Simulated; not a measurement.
# K2MnSe2O6, r2SCAN: a self-consistent calculation at fixed positions

Program: an electronic-structure code (development build), plane waves with its own PAW datasets. The cell is a crystal's, with a point defect. It was generated, and needn't be a real material.

## Input

Lengths are in Å, energies in eV and positions fractional. Keys for the starting density, mixing and convergence are left out.

```yaml
crystal:
  lattice:
    - [2.784661, 4.956846, -0.075774]
    - [-2.849406, 4.994227, 0.040577]
    - [-0.107354, -3.339544, 6.219965]
  atoms:
    - { symbol: K, position: [0.224999, 0.184661, 0.586389], spin: 0.0 }
    - { symbol: K, position: [0.793257, 0.809042, 0.404517], spin: 0.0 }
    - { symbol: Mn, position: [0.024077, 0.982135, 0.999095], spin: 4.5 }
    - { symbol: Se, position: [0.629651, 0.626748, 0.877767], spin: 0.0 }
    - { symbol: O, position: [0.420647, 0.365551, 0.130039], spin: 0.0 }
    - { symbol: O, position: [0.754386, 0.266928, 0.737031], spin: 0.0 }
    - { symbol: O, position: [0.735365, 0.749451, 0.766214], spin: 0.0 }
    - { symbol: O, position: [0.279997, 0.756934, 0.765879], spin: 0.0 }
    - { symbol: Se, position: [0.274933, 0.711524, 0.245538], spin: 0.0 }
    - { symbol: O, position: [0.712711, 0.243462, 0.216129], spin: 0.0 }
    - { symbol: O, position: [0.221114, 0.264511, 0.224775], spin: 0.0 }
kpoints:
  mp_grid: { grid: [4, 4, 3], shift: [0.5, 0.0, 0.5] }
magnetization:
  spin_polarized: true
scf:
  occupations: { method: fermi_dirac }
hamiltonian:
  pseudopotentials: { kind: paw }
  xc: r2scan
total_charge: 2
basis:
  ecutwfc: 500
```

## Result

- Free energy: -21361.1338 eV per cell, -1941.9213 eV per atom (its zero depends on the PAW datasets)
- Energy extrapolated to zero smearing: -21361.0594 eV per cell
- Valence electrons: 99
- k-points at the start of the run: 24
- Spin: collinear
- Total spin moment of the cell: about 2.8 μB

Electrons near each atom are the smooth valence density's integral over a sphere (radii in Å: K 1.40, Mn 1.40, Se 1.40, O 0.95). The spheres may overlap, only waves up to 11 Å⁻¹ are summed, and the values aren't ionic charges. The spin moments are the program's own, from other spheres that don't overlap.

| Atom | Electrons | Spin moment, μB |
|---|---|---|
| K 1 | 7.82 | -0.01 |
| K 2 | 7.84 | 0.00 |
| Mn 3 | 13.85 | 3.64 |
| Se 4 | 16.73 | -0.01 |
| O 5 | 5.78 | 0.13 |
| O 6 | 5.56 | -0.17 |
| O 7 | 5.71 | -0.09 |
| O 8 | 5.74 | -0.09 |
| Se 9 | 15.51 | -0.07 |
| O 10 | 5.64 | 0.15 |
| O 11 | 5.30 | -0.82 |

Long-wave Fourier components of the smooth valence density, as its integral over the cell times exp(-iG·r), in electrons:

| h k l | d, Å | Re | Im |
|---|---|---|---|
| 0 0 1 | 6.204 | 17.6 | -2.73 |
| 1 1 -1 | 4.816 | 0.95 | 2.16 |
| 0 1 0 | 4.803 | 1.19 | 14.9 |
| 1 0 0 | 4.668 | -1.98 | -2.66 |
| 1 0 -1 | 4.388 | 19.5 | 5.34 |
| 1 1 0 | 4.374 | 19.5 | -8.34 |
| 0 1 -1 | 4.298 | 4.26 | 6.11 |
| 0 1 1 | 3.440 | -5.54 | 4.31 |
| 1 1 -2 | 3.411 | -19.2 | 2.34 |
| 1 0 1 | 3.300 | -17.1 | 0.53 |
| 0 0 2 | 3.102 | -17.6 | 4.08 |
| 1 0 -2 | 3.016 | 31.9 | 7.89 |
| 1 1 1 | 2.970 | 34.3 | -12.3 |
| 0 1 -2 | 2.925 | 37.9 | -1.20 |

This state isn't known to be the ground state.
